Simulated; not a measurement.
# Na11Cl12, PBE: a self-consistent calculation at fixed positions

Program: an electronic-structure code (development build), plane waves with its own PAW datasets. The cell is a crystal's, with a point defect. It was generated, and needn't be a real material.

## Input

Lengths are in Å, energies in eV and positions fractional. Keys for the starting density, mixing and convergence are left out.

```yaml
crystal:
  lattice:
    - [0.0, 5.68435773, 5.68435773]
    - [5.68435773, 0.0, 5.68435773]
    - [8.5265366, 8.5265366, 0.0]
  atoms:
    - { symbol: Na, position: [0.0, 0.0, 0.333333333] }
    - { symbol: Na, position: [0.0, 0.0, 0.666666667] }
    - { symbol: Na, position: [0.0, 0.5, 0.0] }
    - { symbol: Na, position: [0.0, 0.5, 0.333333333] }
    - { symbol: Na, position: [0.0, 0.5, 0.666666667] }
    - { symbol: Na, position: [0.5, 0.0, 0.0] }
    - { symbol: Na, position: [0.5, 0.0, 0.333333333] }
    - { symbol: Na, position: [0.5, 0.0, 0.666666667] }
    - { symbol: Na, position: [0.5, 0.5, 0.0] }
    - { symbol: Na, position: [0.5, 0.5, 0.333333333] }
    - { symbol: Na, position: [0.5, 0.5, 0.666666667] }
    - { symbol: Cl, position: [0.25, 0.25, 0.166666667] }
    - { symbol: Cl, position: [0.25, 0.25, 0.5] }
    - { symbol: Cl, position: [0.251118542, 0.251118542, 0.832587639], spin: 0.1667 }
    - { symbol: Cl, position: [0.251118542, 0.748881458, 0.167412361], spin: 0.1667 }
    - { symbol: Cl, position: [0.25, 0.75, 0.5] }
    - { symbol: Cl, position: [0.251118542, 0.748881458, 0.832587639], spin: 0.1667 }
    - { symbol: Cl, position: [0.748881458, 0.251118542, 0.167412361], spin: 0.1667 }
    - { symbol: Cl, position: [0.75, 0.25, 0.5] }
    - { symbol: Cl, position: [0.748881458, 0.251118542, 0.832587639], spin: 0.1667 }
    - { symbol: Cl, position: [0.748881458, 0.748881458, 0.167412361], spin: 0.1667 }
    - { symbol: Cl, position: [0.75, 0.75, 0.5] }
    - { symbol: Cl, position: [0.75, 0.75, 0.833333333] }
kpoints:
  mp_grid: { grid: [3, 3, 2], shift: [0.0, 0.0, 0.0] }
magnetization:
  spin_polarized: true
scf:
  occupations: { method: fermi_dirac, width: 0.0156 }
hamiltonian:
  pseudopotentials: { kind: paw }
  xc: pbe
basis:
  ecutwfc: 420
```

## Result

- Free energy: -29343.3171 eV per cell, -1275.7964 eV per atom (its zero depends on the PAW datasets)
- Energy extrapolated to zero smearing: -29343.3101 eV per cell
- Valence electrons: 183
- k-points at the start of the run: 8
- Spin: collinear
- Total spin moment of the cell: about 1.0 μB

Electrons near each atom are the smooth valence density's integral over a sphere (radii in Å: Na 1.40, Cl 1.28). The spheres may overlap, only waves up to 11 Å⁻¹ are summed, and the values aren't ionic charges. The spin moments are the program's own, from other spheres that don't overlap.

| Atom | Electrons | Spin moment, μB |
|---|---|---|
| Na 1 | 8.24 | 0.00 |
| Na 2 | 8.24 | 0.00 |
| Na 3 | 8.24 | 0.00 |
| Na 4 | 8.24 | 0.00 |
| Na 5 | 8.24 | 0.00 |
| Na 6 | 8.24 | 0.00 |
| Na 7 | 8.24 | 0.00 |
| Na 8 | 8.24 | 0.00 |
| Na 9 | 8.24 | 0.00 |
| Na 10 | 8.25 | 0.00 |
| Na 11 | 8.25 | 0.00 |
| Cl 12 | 6.24 | 0.02 |
| Cl 13 | 6.24 | 0.01 |
| Cl 14 | 6.18 | 0.13 |
| Cl 15 | 6.18 | 0.13 |
| Cl 16 | 6.24 | 0.02 |
| Cl 17 | 6.18 | 0.13 |
| Cl 18 | 6.18 | 0.13 |
| Cl 19 | 6.24 | 0.02 |
| Cl 20 | 6.18 | 0.13 |
| Cl 21 | 6.18 | 0.13 |
| Cl 22 | 6.24 | 0.01 |
| Cl 23 | 6.24 | 0.02 |

Long-wave Fourier components of the smooth valence density, as its integral over the cell times exp(-iG·r), in electrons:

| h k l | d, Å | Re | Im |
|---|---|---|---|
| 0 0 1 | 9.846 | -8.70 | 0.00 |
| 1 1 1 | 6.962 | -8.40 | 0.00 |
| 0 1 1 | 6.564 | -8.22 | 0.00 |
| 1 0 1 | 6.564 | -8.22 | 0.00 |
| 0 1 0 | 6.564 | -8.39 | 0.00 |
| 1 0 0 | 6.564 | -8.39 | 0.00 |
| 1 1 2 | 5.684 | -8.15 | 0.00 |
| 1 1 0 | 5.684 | -7.92 | 0.00 |
| 0 0 2 | 4.923 | -7.92 | 0.00 |
| 0 1 2 | 4.776 | -7.56 | 0.00 |
| 1 0 2 | 4.776 | -7.56 | 0.00 |
| 1 0 -1 | 4.776 | -7.74 | 0.00 |
| 0 1 -1 | 4.776 | -7.74 | 0.00 |
| 1 1 3 | 4.019 | -7.23 | 0.00 |

This state isn't known to be the ground state.
